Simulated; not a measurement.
# K2Al2Si2O8, PBE: a self-consistent calculation at fixed positions

Program: an electronic-structure code (development build), plane waves with its own PAW datasets. The cell is strained, with displaced atoms. It was generated, and needn't be a real material.

## Input

Lengths are in Å, energies in eV and positions fractional. Keys for the starting density, mixing and convergence are left out.

```yaml
crystal:
  lattice:
    - [5.273737, 0.15009, -0.007177]
    - [-2.506887, 4.397529, 0.06089]
    - [-0.012104, 0.111577, 8.60308]
  atoms:
    - { symbol: K, position: [0.968035, 0.977104, 0.243278] }
    - { symbol: K, position: [0.967514, 0.005102, 0.766867] }
    - { symbol: Al, position: [0.31921, 0.655768, 0.059507] }
    - { symbol: Al, position: [0.669804, 0.365638, 0.545622] }
    - { symbol: Si, position: [0.345417, 0.671392, 0.451142] }
    - { symbol: Si, position: [0.68311, 0.363562, 0.940792] }
    - { symbol: O, position: [0.358506, 0.672421, 0.231914] }
    - { symbol: O, position: [0.690669, 0.348026, 0.752227] }
    - { symbol: O, position: [0.65305, 0.051622, 0.003789] }
    - { symbol: O, position: [0.564188, 0.575743, 0.49376] }
    - { symbol: O, position: [0.992644, 0.583714, 0.011739] }
    - { symbol: O, position: [0.380019, 0.973362, 0.519943] }
    - { symbol: O, position: [0.43452, 0.416682, 0.979021] }
    - { symbol: O, position: [0.003808, 0.438328, 0.497103] }
kpoints:
  mp_grid: { grid: [4, 4, 2], shift: [0.5, 0.5, 0.5] }
magnetization:
  spin_polarized: false
scf:
  occupations: { method: fermi_dirac }
  lower_state_search: "off"
hamiltonian:
  pseudopotentials: { kind: paw }
  xc: pbe
basis:
  ecutwfc: 420
```

## Result

- Free energy: -9975.6786 eV per cell, -712.5485 eV per atom (its zero depends on the PAW datasets)
- Energy extrapolated to zero smearing: -9975.6786 eV per cell
- Valence electrons: 80
- k-points at the start of the run: 16
- Spin: not polarised

Electrons near each atom are the smooth valence density's integral over a sphere (radii in Å: K 1.40, Al 1.40, Si 1.40, O 0.95). The spheres may overlap, only waves up to 11 Å⁻¹ are summed, and the values aren't ionic charges.

| Atom | Electrons |
|---|---|
| K 1 | 7.83 |
| K 2 | 7.84 |
| Al 3 | 5.60 |
| Al 4 | 5.64 |
| Si 5 | 7.21 |
| Si 6 | 8.22 |
| O 7 | 5.91 |
| O 8 | 5.91 |
| O 9 | 5.87 |
| O 10 | 6.16 |
| O 11 | 5.98 |
| O 12 | 5.88 |
| O 13 | 6.01 |
| O 14 | 5.91 |

Long-wave Fourier components of the smooth valence density, as the integral over the cell of the density times exp(-iG·r), in electrons:

| h k l | d, Å | Re | Im |
|---|---|---|---|
| 0 0 1 | 8.601 | 1.94 | 0.64 |
| 1 0 0 | 4.656 | -1.70 | 4.59 |
| 0 1 0 | 4.466 | -4.99 | 1.03 |
| 1 -1 0 | 4.427 | -2.61 | 1.48 |
| 0 0 2 | 4.300 | 13.1 | 0.23 |
| 1 0 1 | 4.112 | -8.24 | 5.14 |
| 1 0 -1 | 4.077 | 11.4 | 4.96 |
| 0 1 1 | 4.006 | 12.8 | -3.71 |
| 1 -1 -1 | 3.962 | -9.12 | 0.23 |
| 0 1 -1 | 3.922 | -11.1 | -3.36 |
| 1 -1 1 | 3.911 | 11.0 | -0.81 |
| 1 0 2 | 3.175 | -13.5 | -2.04 |
| 1 0 -2 | 3.143 | -10.3 | -1.94 |
| 0 1 2 | 3.139 | -12.1 | -2.50 |

This state isn't known to be the ground state.
